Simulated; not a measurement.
# Cu3ClSnMg, r2SCAN with spin-orbit coupling: a self-consistent calculation at fixed positions

Program: an electronic-structure code (development build), plane waves with its own PAW datasets. The cell is a crystal's, with a point defect. It was generated, and needn't be a real material.

## Input

Lengths are in Å, energies in eV and positions fractional. Keys for the starting density, mixing and convergence are left out.

```yaml
crystal:
  lattice:
    - [-0.028738, 3.726378, 3.690477]
    - [3.609285, -0.026675, 3.688414]
    - [3.646112, 3.761142, -0.063502]
  atoms:
    - { symbol: Cu, position: [0.626747, 0.670138, 0.608016] }
    - { symbol: Cu, position: [0.109647, 0.608842, 0.644161] }
    - { symbol: Cl, position: [0.603219, 0.638547, 0.129841] }
    - { symbol: Cu, position: [0.615266, 0.123645, 0.601749] }
    - { symbol: Sn, position: [0.00897, 0.994079, 0.999094] }
    - { symbol: Mg, position: [0.254769, 0.262216, 0.239787] }
kpoints:
  mp_grid: { grid: [4, 4, 4], shift: [0.5, 0.0, 0.0] }
magnetization:
  noncollinear: true
  spin_orbit: true
scf:
  occupations: { method: cold, width: 0.225 }
hamiltonian:
  pseudopotentials: { kind: paw_fr }
  xc: r2scan
basis:
  ecutwfc: 500
```

## Result

- Free energy: -28925.5550 eV per cell, -4820.9258 eV per atom (its zero depends on the PAW datasets)
- Energy extrapolated to zero smearing: -28925.5563 eV per cell
- Valence electrons: 88
- k-points at the start of the run: 32
- Spin: spinor wavefunctions, with every site's spin moment under 0.01 μB

Electrons near each atom are the smooth valence density's integral over a sphere (radii in Å: Cu 1.40, Cl 1.28, Sn 1.40, Mg 1.40). The spheres may overlap, only waves up to 11 Å⁻¹ are summed, and the values aren't ionic charges.

| Atom | Electrons |
|---|---|
| Cu 1 | 18.45 |
| Cu 2 | 18.42 |
| Cl 3 | 6.31 |
| Cu 4 | 18.45 |
| Sn 5 | 12.19 |
| Mg 6 | 8.78 |

Long-wave Fourier components of the smooth valence density, as its integral over the cell times exp(-iG·r), in electrons:

| h k l | d, Å | Re | Im |
|---|---|---|---|
| 0 0 1 | 4.331 | -22.0 | 21.7 |
| 1 0 0 | 4.278 | -4.95 | 6.55 |
| 0 1 0 | 4.273 | -2.37 | 9.41 |
| 1 1 1 | 4.233 | 1.36 | -12.7 |
| 1 0 1 | 3.757 | 6.64 | -11.8 |
| 1 1 0 | 3.720 | -6.72 | 12.4 |
| 0 1 1 | 3.642 | -3.18 | -10.9 |
| 0 1 -1 | 2.665 | 23.3 | -0.88 |
| 1 0 -1 | 2.626 | 24.6 | -7.27 |
| 2 1 1 | 2.622 | 2.87 | 3.57 |
| 1 1 2 | 2.617 | 23.5 | 5.50 |
| 1 -1 0 | 2.612 | 2.34 | 3.32 |
| 1 2 1 | 2.580 | 4.37 | 4.75 |
| 1 0 2 | 2.272 | 9.01 | 21.7 |

This state isn't known to be the ground state.
